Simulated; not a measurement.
# NaCl, r2SCAN: a self-consistent calculation at fixed positions

Program: an electronic-structure code (development build), plane waves with its own PAW datasets. The cell is strained, with displaced atoms. It was generated, and needn't be a real material.

## Input

Lengths are in Å, energies in eV and positions fractional. Keys for the starting density, mixing and convergence are left out.

```yaml
crystal:
  lattice:
    - [-0.01299, 2.91399, 2.893879]
    - [2.90135, 0.001773, 2.879116]
    - [2.913822, 2.911698, -0.010699]
  atoms:
    - { symbol: Na, position: [0.996633, 0.107869, 0.002485] }
    - { symbol: Cl, position: [0.626548, 0.522699, 0.46938] }
kpoints:
  mp_grid: { grid: [5, 5, 5], shift: [0.5, 0.0, 0.5] }
magnetization:
  spin_polarized: false
scf:
  occupations: { method: fermi_dirac }
  lower_state_search: "off"
hamiltonian:
  pseudopotentials: { kind: paw }
  xc: r2scan
basis:
  ecutwfc: 500
```

## Result

- Free energy: -2576.1894 eV per cell, -1288.0947 eV per atom (its zero depends on the PAW datasets)
- Energy extrapolated to zero smearing: -2576.1894 eV per cell
- Valence electrons: 16
- k-points at the start of the run: 63
- Spin: not polarised

Electrons near each atom are the smooth valence density's integral over a sphere (radii in Å: Na 1.40, Cl 1.28). The spheres may overlap, only waves up to 11 Å⁻¹ are summed, and the values aren't ionic charges.

| Atom | Electrons |
|---|---|
| Na 1 | 8.25 |
| Cl 2 | 6.25 |

Long-wave Fourier components of the smooth valence density, as its integral over the cell times exp(-iG·r), in electrons:

| h k l | d, Å | Re | Im |
|---|---|---|---|
| 1 0 0 | 3.367 | 4.06 | 3.14 |
| 0 0 1 | 3.364 | 2.88 | -0.91 |
| 1 1 1 | 3.347 | 2.40 | -1.52 |
| 0 1 0 | 3.344 | 1.32 | -3.78 |
| 0 1 1 | 2.914 | 8.45 | -4.03 |
| 1 0 1 | 2.912 | 9.37 | -1.89 |
| 1 1 0 | 2.892 | 7.18 | -6.71 |
| 1 0 -1 | 2.062 | 6.29 | -1.05 |
| 1 -1 0 | 2.060 | 5.37 | 2.61 |
| 1 1 2 | 2.060 | 5.49 | -4.25 |
| 2 1 1 | 2.053 | 4.38 | -4.79 |
| 0 1 -1 | 2.050 | 5.69 | -3.83 |
| 1 2 1 | 2.044 | 2.11 | -6.43 |
| 1 -1 -1 | 1.760 | 3.14 | 3.72 |

This state isn't known to be the ground state.
